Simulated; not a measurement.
# Eu2Os3B5, PBE: a self-consistent calculation at fixed positions

Program: an electronic-structure code (development build), plane waves with its own PAW datasets. The cell matches entry 1511542 of the Crystallography Open Database, at 1.029 times its volume per atom.

## Input

Lengths are in Å, energies in eV and positions fractional. Keys for the starting density, mixing and convergence are left out.

```yaml
crystal:
  lattice:
    - [0.0, 4.109392, 0.0]
    - [0.65297, -2.054696, 5.362166]
    - [6.692524, -2.054696, 0.0]
  atoms:
    - { symbol: Eu, position: [0.0527, 0.4389, 0.2321] }
    - { symbol: Eu, position: [0.3817, 0.5611, 0.7679] }
    - { symbol: Os, position: [0.868, 0.8641, 0.4043] }
    - { symbol: Os, position: [0.5996, 0.1359, 0.5957] }
    - { symbol: B, position: [0.474, 0.065, 0.879] }
    - { symbol: B, position: [0.53, 0.935, 0.121] }
    - { symbol: Os, position: [0.0, 0.0, 0.0] }
    - { symbol: B, position: [0.733, 0.5, 0.5] }
    - { symbol: B, position: [0.358, 0.977, 0.313] }
    - { symbol: B, position: [0.068, 0.023, 0.687] }
kpoints:
  mp_grid: { grid: [5, 4, 3], shift: [0.5, 0.0, 0.0] }
magnetization:
  spin_polarized: false
scf:
  occupations: { method: fermi_dirac }
  lower_state_search: "off"
hamiltonian:
  pseudopotentials: { kind: paw }
  xc: pbe
basis:
  ecutwfc: 420
```

## Result

- Free energy: -52457.3043 eV per cell, -5245.7304 eV per atom (its zero depends on the PAW datasets)
- Energy extrapolated to zero smearing: -52456.4473 eV per cell
- Valence electrons: 97
- k-points at the start of the run: 31
- Spin: not polarised

Electrons near each atom are the smooth valence density's integral over a sphere (radii in Å: Eu 1.40, Os 1.40, B 1.15). The spheres may overlap, only waves up to 11 Å⁻¹ are summed, and the values aren't ionic charges.

| Atom | Electrons |
|---|---|
| Eu 1 | 14.75 |
| Eu 2 | 14.75 |
| Os 3 | 15.27 |
| Os 4 | 15.27 |
| B 5 | 3.34 |
| B 6 | 3.34 |
| Os 7 | 15.09 |
| B 8 | 3.17 |
| B 9 | 3.16 |
| B 10 | 3.16 |

Long-wave Fourier components of the smooth valence density, as its integral over the cell times exp(-iG·r), in electrons:

| h k l | d, Å | Re | Im |
|---|---|---|---|
| 0 0 1 | 6.643 | -6.79 | 0.00 |
| 0 1 0 | 5.362 | 11.7 | 0.00 |
| 0 1 1 | 4.443 | 2.57 | 0.00 |
| 0 1 -1 | 3.946 | -2.69 | 0.00 |
| 1 0 0 | 3.730 | 8.66 | 2.83 |
| 1 -1 -1 | 3.730 | 8.66 | 2.83 |
| 1 0 -1 | 3.645 | 5.08 | 11.3 |
| 1 -1 0 | 3.645 | 5.08 | 11.3 |
| 0 0 2 | 3.322 | -3.71 | 0.00 |
| 0 1 2 | 2.990 | 14.0 | 0.00 |
| 1 0 1 | 2.964 | 12.2 | -33.2 |
| 1 -1 -2 | 2.964 | 12.2 | -33.2 |
| 1 0 -2 | 2.840 | 5.52 | 8.38 |
| 1 -1 1 | 2.840 | 5.52 | 8.38 |

This state isn't known to be the ground state.
